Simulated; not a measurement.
# ReF6Rb2, r2SCAN: a self-consistent calculation at fixed positions

Program: an electronic-structure code (development build), plane waves with its own PAW datasets. The cell is disordered. It was generated, and needn't be a real material.

## Input

Lengths are in Å, energies in eV and positions fractional. Keys for the starting density, mixing and convergence are left out.

```yaml
crystal:
  lattice:
    - [5.518268, 0.758051, 0.460871]
    - [-1.513037, 5.637318, -0.19354]
    - [-0.503299, -0.816822, 4.879236]
  atoms:
    - { symbol: Re, position: [0.619995, 0.77382, 0.191259] }
    - { symbol: F, position: [0.516866, 0.314998, 0.983996] }
    - { symbol: F, position: [0.61007, 0.515864, 0.782702] }
    - { symbol: F, position: [0.349732, 0.447782, 0.22878] }
    - { symbol: F, position: [0.059506, 0.734096, 0.156246] }
    - { symbol: F, position: [0.352151, 0.109867, 0.24209] }
    - { symbol: F, position: [0.837114, 0.120602, 0.832233] }
    - { symbol: Rb, position: [0.885588, 0.330346, 0.375193] }
    - { symbol: Rb, position: [0.254345, 0.91021, 0.698905] }
kpoints:
  mp_grid: { grid: [3, 3, 4], shift: [0.0, 0.0, 0.5] }
magnetization:
  spin_polarized: false
scf:
  occupations: { method: fermi_dirac }
  lower_state_search: "off"
hamiltonian:
  pseudopotentials: { kind: paw }
  xc: r2scan
basis:
  ecutwfc: 500
```

## Result

- Free energy: -22283.7958 eV per cell, -2475.9773 eV per atom (its zero depends on the PAW datasets)
- Energy extrapolated to zero smearing: -22283.6392 eV per cell
- Valence electrons: 75
- k-points at the start of the run: 18
- Spin: not polarised

Electrons near each atom are the smooth valence density's integral over a sphere (radii in Å: Re 1.40, F 0.96, Rb 1.40). The spheres may overlap, only waves up to 11 Å⁻¹ are summed, and the values aren't ionic charges.

| Atom | Electrons |
|---|---|
| Re 1 | 12.78 |
| F 2 | 6.58 |
| F 3 | 6.60 |
| F 4 | 6.61 |
| F 5 | 6.62 |
| F 6 | 6.62 |
| F 7 | 6.63 |
| Rb 8 | 7.49 |
| Rb 9 | 7.49 |

Long-wave Fourier components of the smooth valence density, as the integral over the cell of the density times exp(-iG·r), in electrons:

| h k l | d, Å | Re | Im |
|---|---|---|---|
| 0 1 0 | 5.706 | -1.71 | 0.00 |
| 1 0 0 | 5.532 | -13.4 | 3.40 |
| 0 0 1 | 4.895 | 13.2 | -14.6 |
| 1 -1 0 | 4.274 | 5.33 | -5.61 |
| 0 1 -1 | 4.077 | -7.30 | -2.69 |
| 1 0 -1 | 3.788 | -1.97 | -0.24 |
| 1 1 0 | 3.726 | 6.72 | -3.21 |
| 1 0 1 | 3.555 | -14.1 | 6.95 |
| 0 1 1 | 3.435 | 4.56 | 4.80 |
| 1 -1 1 | 3.354 | 10.5 | -6.06 |
| 1 1 -1 | 3.215 | -3.09 | -8.49 |
| 1 -1 -1 | 3.100 | 3.39 | -0.28 |
| 0 2 0 | 2.853 | -6.00 | 3.31 |
| 2 0 0 | 2.766 | 1.63 | 1.37 |

This state isn't known to be the ground state.
